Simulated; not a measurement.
# P2Cd6, PBE with spin-orbit coupling: a self-consistent calculation at fixed positions

Program: an electronic-structure code (development build), plane waves with its own PAW datasets. The cell is a known structure type with other elements put in, at an estimated volume. It was generated, and needn't be a real material.

## Input

Lengths are in Å, energies in eV and positions fractional. Keys for the starting density, mixing and convergence are left out.

```yaml
crystal:
  lattice:
    - [2.532428, 4.386293, 0.0]
    - [-2.532428, 4.386293, 0.0]
    - [0.0, 0.0, 8.944262]
  atoms:
    - { symbol: P, position: [0.3333, 0.3334, 0.25] }
    - { symbol: P, position: [0.6666, 0.6667, 0.75] }
    - { symbol: Cd, position: [0.3333, 0.3334, 0.5833] }
    - { symbol: Cd, position: [0.6666, 0.6667, 0.0833] }
    - { symbol: Cd, position: [0.3333, 0.3334, 0.9167] }
    - { symbol: Cd, position: [0.6667, 0.6667, 0.4167] }
    - { symbol: Cd, position: [0.0, 0.0, 0.25] }
    - { symbol: Cd, position: [0.0, 0.0, 0.75] }
kpoints:
  mp_grid: { grid: [4, 4, 2], shift: [0.0, 0.0, 0.0] }
magnetization:
  noncollinear: true
  spin_orbit: true
scf:
  occupations: { method: gaussian, width: 0.0249 }
hamiltonian:
  pseudopotentials: { kind: paw_fr }
  xc: pbe
basis:
  ecutwfc: 420
```

## Result

- Free energy: -51052.1307 eV per cell, -6381.5163 eV per atom (its zero depends on the PAW datasets)
- Energy extrapolated to zero smearing: -51052.1285 eV per cell
- Valence electrons: 130
- k-points at the start of the run: 20
- Spin: spinor wavefunctions, with every site's spin moment under 0.01 μB

Electrons near each atom are the smooth valence density's integral over a sphere (radii in Å: P 1.39, Cd 1.40). The spheres may overlap, only waves up to 11 Å⁻¹ are summed, and the values aren't ionic charges.

| Atom | Electrons |
|---|---|
| P 1 | 4.08 |
| P 2 | 4.08 |
| Cd 3 | 18.62 |
| Cd 4 | 18.62 |
| Cd 5 | 18.62 |
| Cd 6 | 18.62 |
| Cd 7 | 18.60 |
| Cd 8 | 18.60 |

Long-wave Fourier components of the smooth valence density, as its integral over the cell times exp(-iG·r), in electrons:

| h k l | d, Å | Re | Im |
|---|---|---|---|
| 0 0 2 | 4.472 | -6.20 | 0.00 |
| 0 1 0 | 4.386 | -3.16 | 0.01 |
| 1 0 0 | 4.386 | -3.15 | -0.01 |
| 1 1 0 | 4.386 | -3.15 | 0.01 |
| 0 1 1 | 3.938 | 22.2 | -0.01 |
| 0 1 -1 | 3.938 | -22.2 | 0.01 |
| 1 0 1 | 3.938 | 22.2 | 0.00 |
| 1 0 -1 | 3.938 | -22.3 | -0.01 |
| 1 1 1 | 3.938 | -22.2 | 0.00 |
| 1 1 -1 | 3.938 | 22.3 | -0.01 |
| 0 1 2 | 3.131 | -39.6 | 0.00 |
| 0 1 -2 | 3.131 | -39.6 | 0.00 |
| 1 0 2 | 3.131 | -39.6 | 0.00 |
| 1 0 -2 | 3.131 | -39.6 | -0.01 |

This state isn't known to be the ground state.
